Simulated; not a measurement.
# Np2Sn6, r2SCAN: a self-consistent calculation at fixed positions

Program: an electronic-structure code (development build), plane waves with its own PAW datasets. The cell matches entry 1522518 of the Crystallography Open Database, at 1.018 times its volume per atom.

## Input

Lengths are in Å, energies in eV and positions fractional. Keys for the starting density, mixing and convergence are left out.

```yaml
crystal:
  lattice:
    - [9.30981638, 0.0, 0.0]
    - [0.0, 4.65490819, 0.0]
    - [0.0, 0.0, 4.65490819]
  atoms:
    - { symbol: Np, position: [0.0, 0.0, 0.0], spin: 3.0 }
    - { symbol: Np, position: [0.5, 0.0, 0.0], spin: -3.0 }
    - { symbol: Sn, position: [0.0, 0.5, 0.5] }
    - { symbol: Sn, position: [0.5, 0.5, 0.5] }
    - { symbol: Sn, position: [0.25, 0.0, 0.5] }
    - { symbol: Sn, position: [0.75, 0.0, 0.5] }
    - { symbol: Sn, position: [0.25, 0.5, 0.0] }
    - { symbol: Sn, position: [0.75, 0.5, 0.0] }
kpoints:
  mp_grid: { grid: [2, 4, 4], shift: [0.5, 0.5, 0.5] }
magnetization:
  spin_polarized: true
scf:
  occupations: { method: fermi_dirac }
hamiltonian:
  pseudopotentials: { kind: paw }
  xc: r2scan
basis:
  ecutwfc: 500
```

## Result

- Free energy: -65379.0672 eV per cell, -8172.3834 eV per atom (its zero depends on the PAW datasets)
- Energy extrapolated to zero smearing: -65378.9784 eV per cell
- Valence electrons: 114
- k-points at the start of the run: 16 (the crystal's symmetry wasn't imposed)
- Spin: collinear
- Total spin moment of the cell: about 0.0 μB

Electrons near each atom are the smooth valence density's integral over a sphere (radii in Å: Np 1.40, Sn 1.40). The spheres may overlap, only waves up to 11 Å⁻¹ are summed, and the values aren't ionic charges. The spin moments are the program's own, from other spheres that don't overlap.

| Atom | Electrons | Spin moment, μB |
|---|---|---|
| Np 1 | 12.09 | 3.81 |
| Np 2 | 12.09 | -3.81 |
| Sn 3 | 12.27 | -0.06 |
| Sn 4 | 12.27 | 0.06 |
| Sn 5 | 12.27 | 0.01 |
| Sn 6 | 12.27 | 0.01 |
| Sn 7 | 12.27 | -0.01 |
| Sn 8 | 12.27 | -0.01 |

Long-wave Fourier components of the smooth valence density, as the integral over the cell of the density times exp(-iG·r), in electrons:

| h k l | d, Å | Re | Im |
|---|---|---|---|
| 0 0 1 | 4.655 | -1.16 | 0.00 |
| 0 1 0 | 4.655 | -1.16 | 0.00 |
| 2 0 0 | 4.655 | -1.15 | 0.00 |
| 0 1 1 | 3.292 | -2.98 | 0.00 |
| 0 1 -1 | 3.292 | -2.98 | 0.00 |
| 2 0 1 | 3.292 | -3.00 | 0.00 |
| 2 0 -1 | 3.292 | -2.98 | 0.00 |
| 2 1 0 | 3.292 | -3.00 | 0.00 |
| 2 -1 0 | 3.292 | -2.98 | 0.00 |
| 2 1 1 | 2.688 | 55.1 | 0.00 |
| 2 1 -1 | 2.688 | 55.1 | 0.00 |
| 2 -1 1 | 2.688 | 55.1 | 0.00 |
| 2 -1 -1 | 2.688 | 55.1 | 0.00 |
| 0 0 2 | 2.328 | 46.1 | 0.00 |

This state isn't known to be the ground state. An open f shell has many self-consistent states, and a run often ends in a higher one.
